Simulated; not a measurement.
# SiLiGa, PBE0: a self-consistent calculation at fixed positions

Program: an electronic-structure code (development build), plane waves with its own PAW datasets. The cell matches entry 1522611 of the Crystallography Open Database, at 1.036 times its volume per atom.

## Input

Lengths are in Å, energies in eV and positions fractional. Keys for the starting density, mixing and convergence are left out.

```yaml
crystal:
  lattice:
    - [0.0, 3.081351, 3.081351]
    - [3.081351, 0.0, 3.081351]
    - [3.081351, 3.081351, 0.0]
  atoms:
    - { symbol: Si, position: [0.5, 0.5, 0.5] }
    - { symbol: Li, position: [0.0, 0.0, 0.0] }
    - { symbol: Ga, position: [0.25, 0.25, 0.25] }
kpoints:
  mp_grid: { grid: [3, 3, 3], shift: [0, 0, 0] }
magnetization:
  spin_polarized: false
scf:
  occupations: { method: methfessel_paxton, width: 0.1249 }
hamiltonian:
  pseudopotentials: { kind: paw }
  xc: pbe0
basis:
  ecutwfc: 420
```

## Result

The hybrid ran on the mesh above. Its free energy and density were then corrected to a 5×5×5 mesh, by adding the change that a PBE run showed between the two meshes.

- Free energy: -4624.9798 eV per cell, -1541.6599 eV per atom (its zero depends on the PAW datasets)
- Valence electrons: 20
- k-points at the start of the run: 4
- Spin: not polarised

Electrons near each atom are the smooth valence density's integral over a sphere (radii in Å: Si 1.40, Li 1.40, Ga 1.40). The spheres may overlap, only waves up to 11 Å⁻¹ are summed, and the values aren't ionic charges.

| Atom | Electrons |
|---|---|
| Si 1 | 3.04 |
| Li 2 | 2.59 |
| Ga 3 | 12.05 |

Long-wave Fourier components of the smooth valence density, as its integral over the cell times exp(-iG·r), in electrons:

| h k l | d, Å | Re | Im |
|---|---|---|---|
| 0 0 1 | 3.558 | 0.37 | -9.88 |
| 0 1 0 | 3.558 | 0.37 | -9.88 |
| 1 0 0 | 3.558 | 0.37 | -9.88 |
| 1 1 1 | 3.558 | 0.37 | 9.88 |
| 0 1 1 | 3.081 | -6.25 | 0.00 |
| 1 0 1 | 3.081 | -6.25 | 0.00 |
| 1 1 0 | 3.081 | -6.25 | 0.00 |
| 0 1 -1 | 2.179 | 9.04 | 0.00 |
| 1 0 -1 | 2.179 | 9.04 | 0.00 |
| 1 1 2 | 2.179 | 9.04 | 0.00 |
| 1 2 1 | 2.179 | 9.04 | 0.00 |
| 1 -1 0 | 2.179 | 9.04 | 0.00 |
| 2 1 1 | 2.179 | 9.04 | 0.00 |
| 0 1 2 | 1.858 | 1.58 | 6.46 |

This state isn't known to be the ground state.
